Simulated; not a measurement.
# La4Ni4O12, PBE +U: a self-consistent calculation at fixed positions

Program: an electronic-structure code (development build), plane waves with its own PAW datasets. The cell matches entry 1000310 of the Crystallography Open Database, at 0.987 times its volume per atom.

## Input

Lengths are in Å, energies in eV and positions fractional. Keys for the starting density, mixing and convergence are left out.

```yaml
crystal:
  lattice:
    - [0.0, 3.1366558, 8.72485245]
    - [-2.71641811, -1.56831795, 8.72485245]
    - [2.71641811, -1.56831795, 8.72485245]
  atoms:
    - { symbol: La, position: [0.125, 0.125, 0.125] }
    - { symbol: La, position: [0.625, 0.625, 0.625] }
    - { symbol: La, position: [0.375, 0.375, 0.375] }
    - { symbol: La, position: [0.875, 0.875, 0.875] }
    - { symbol: Ni, position: [0.0, 0.0, 0.0] }
    - { symbol: Ni, position: [0.5, 0.5, 0.5] }
    - { symbol: Ni, position: [0.25, 0.25, 0.25] }
    - { symbol: Ni, position: [0.75, 0.75, 0.75] }
    - { symbol: O, position: [0.125, 0.5794, 0.6706] }
    - { symbol: O, position: [0.625, 0.0794, 0.1706] }
    - { symbol: O, position: [0.1706, 0.625, 0.0794] }
    - { symbol: O, position: [0.6706, 0.125, 0.5794] }
    - { symbol: O, position: [0.0794, 0.1706, 0.625] }
    - { symbol: O, position: [0.5794, 0.6706, 0.125] }
    - { symbol: O, position: [0.375, 0.9206, 0.8294] }
    - { symbol: O, position: [0.875, 0.4206, 0.3294] }
    - { symbol: O, position: [0.3294, 0.875, 0.4206] }
    - { symbol: O, position: [0.8294, 0.375, 0.9206] }
    - { symbol: O, position: [0.4206, 0.3294, 0.875] }
    - { symbol: O, position: [0.9206, 0.8294, 0.375] }
kpoints:
  mp_grid: { grid: [4, 4, 4], shift: [0.0, 0.0, 0.0] }
magnetization:
  spin_polarized: true
scf:
  occupations: { method: gaussian, width: 0.1575 }
hamiltonian:
  pseudopotentials: { kind: paw }
  xc: pbe
  hubbard:
    projectors: all-electron-ortho-atomic
    sites: [{ species: Ni, l: d, u_eff: 3.78 }]
basis:
  ecutwfc: 420
```

## Result

- Free energy: -55175.2379 eV per cell, -2758.7619 eV per atom (its zero depends on the PAW datasets)
- Energy extrapolated to zero smearing: -55175.2230 eV per cell
- Valence electrons: 188
- k-points at the start of the run: 36 (the crystal's symmetry wasn't imposed)
- Spin: collinear
- Total spin moment of the cell: about 4.0 μB

Electrons near each atom are the smooth valence density's integral over a sphere (radii in Å: La 1.40, Ni 1.38, O 0.95). The spheres may overlap, only waves up to 11 Å⁻¹ are summed, and the values aren't ionic charges. The spin moments are the program's own, from other spheres that don't overlap.

| Atom | Electrons | Spin moment, μB |
|---|---|---|
| La 1 | 8.18 | 0.00 |
| La 2 | 8.18 | 0.00 |
| La 3 | 8.18 | 0.00 |
| La 4 | 8.18 | 0.00 |
| Ni 5 | 18.64 | 1.10 |
| Ni 6 | 18.64 | 1.10 |
| Ni 7 | 18.64 | 1.10 |
| Ni 8 | 18.64 | 1.10 |
| O 9 | 5.69 | -0.05 |
| O 10 | 5.69 | -0.05 |
| O 11 | 5.69 | -0.05 |
| O 12 | 5.69 | -0.05 |
| O 13 | 5.69 | -0.05 |
| O 14 | 5.69 | -0.05 |
| O 15 | 5.69 | -0.05 |
| O 16 | 5.69 | -0.05 |
| O 17 | 5.69 | -0.05 |
| O 18 | 5.69 | -0.05 |
| O 19 | 5.69 | -0.05 |
| O 20 | 5.69 | -0.05 |

Long-wave Fourier components of the smooth valence density, as its integral over the cell times exp(-iG·r), in electrons:

| h k l | d, Å | Re | Im |
|---|---|---|---|
| 2 1 1 | 3.820 | 55.0 | 0.00 |
| 1 1 2 | 3.820 | 55.0 | 0.00 |
| 1 2 1 | 3.820 | 55.0 | 0.00 |
| 0 1 -1 | 2.716 | 46.3 | 0.00 |
| 1 0 -1 | 2.716 | 46.3 | 0.00 |
| 1 -1 0 | 2.716 | 46.3 | 0.00 |
| 3 2 3 | 2.686 | 48.5 | 0.00 |
| 3 3 2 | 2.686 | 48.5 | 0.00 |
| 2 3 3 | 2.686 | 48.5 | 0.00 |
| 3 1 2 | 2.306 | -16.1 | 0.00 |
| 3 2 1 | 2.306 | 16.1 | 0.00 |
| 2 1 3 | 2.306 | 16.1 | 0.00 |
| 2 3 1 | 2.306 | -16.1 | 0.00 |
| 1 2 3 | 2.306 | -16.1 | 0.00 |

This state isn't known to be the ground state.
